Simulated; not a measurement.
# Re2F8O4Cd2, a composed functional: a self-consistent calculation at fixed positions

Program: an electronic-structure code (development build), plane waves with its own PAW datasets. The cell is a known structure type with other elements put in, at an estimated volume. It was generated, and needn't be a real material.

## Input

Lengths are in Å, energies in eV and positions fractional. Keys for the starting density, mixing and convergence are left out.

```yaml
crystal:
  lattice:
    - [4.98895178, 0.0, 0.0]
    - [0.0, 4.98895178, 0.0]
    - [0.0, 0.0, 9.37209564]
  atoms:
    - { symbol: Re, position: [0.0, 0.5, 0.77478] }
    - { symbol: Re, position: [0.5, 0.0, 0.22522] }
    - { symbol: F, position: [0.2239, 0.2761, 0.2565] }
    - { symbol: F, position: [0.2761, 0.7761, 0.7435] }
    - { symbol: F, position: [0.7761, 0.7239, 0.2565] }
    - { symbol: F, position: [0.7239, 0.2239, 0.7435] }
    - { symbol: F, position: [0.1851, 0.3149, 0.5975] }
    - { symbol: F, position: [0.3149, 0.8149, 0.4025] }
    - { symbol: F, position: [0.8149, 0.6851, 0.5975] }
    - { symbol: F, position: [0.6851, 0.1851, 0.4025] }
    - { symbol: O, position: [0.1926, 0.3074, 0.896] }
    - { symbol: O, position: [0.3074, 0.8074, 0.104] }
    - { symbol: O, position: [0.8074, 0.6926, 0.896] }
    - { symbol: O, position: [0.6926, 0.1926, 0.104] }
    - { symbol: Cd, position: [0.0, 0.5, 0.4148] }
    - { symbol: Cd, position: [0.5, 0.0, 0.5852] }
kpoints:
  mp_grid: { grid: [4, 4, 2], shift: [0.0, 0.0, 0.0] }
magnetization:
  spin_polarized: false
scf:
  occupations: { method: fermi_dirac }
  lower_state_search: "off"
hamiltonian:
  pseudopotentials: { kind: paw }
  xc: { exchange: r2scan, correlation: pbe }
basis:
  ecutwfc: 500
```

## Result

- Free energy: -47043.6087 eV per cell, -2940.2255 eV per atom (its zero depends on the PAW datasets)
- Energy extrapolated to zero smearing: -47043.4579 eV per cell
- Valence electrons: 150
- k-points at the start of the run: 12
- Spin: not polarised

Electrons near each atom are the smooth valence density's integral over a sphere (radii in Å: Re 1.40, F 0.96, O 0.95, Cd 1.40). The spheres may overlap, only waves up to 11 Å⁻¹ are summed, and the values aren't ionic charges.

| Atom | Electrons |
|---|---|
| Re 1 | 14.55 |
| Re 2 | 14.55 |
| F 3 | 6.78 |
| F 4 | 6.78 |
| F 5 | 6.78 |
| F 6 | 6.78 |
| F 7 | 6.80 |
| F 8 | 6.80 |
| F 9 | 6.80 |
| F 10 | 6.80 |
| O 11 | 5.63 |
| O 12 | 5.63 |
| O 13 | 5.63 |
| O 14 | 5.63 |
| Cd 15 | 18.71 |
| Cd 16 | 18.71 |

Long-wave Fourier components of the smooth valence density, as its integral over the cell times exp(-iG·r), in electrons:

| h k l | d, Å | Re | Im |
|---|---|---|---|
| 0 0 1 | 9.372 | -32.9 | 0.00 |
| 0 0 2 | 4.686 | -16.3 | 0.00 |
| 0 1 1 | 4.404 | 0.00 | -10.8 |
| 0 1 -1 | 4.404 | 0.00 | 10.8 |
| 1 0 1 | 4.404 | 0.00 | 10.8 |
| 1 0 -1 | 4.404 | 0.00 | -10.8 |
| 1 1 0 | 3.528 | -54.6 | 0.00 |
| 1 -1 0 | 3.528 | -54.6 | 0.00 |
| 0 1 2 | 3.416 | 0.00 | -29.1 |
| 0 1 -2 | 3.416 | 0.00 | 29.1 |
| 1 0 2 | 3.416 | 0.00 | 29.1 |
| 1 0 -2 | 3.416 | 0.00 | -29.1 |
| 1 1 1 | 3.302 | 22.9 | 1.19 |
| 1 1 -1 | 3.302 | 22.9 | -1.19 |

This state isn't known to be the ground state.
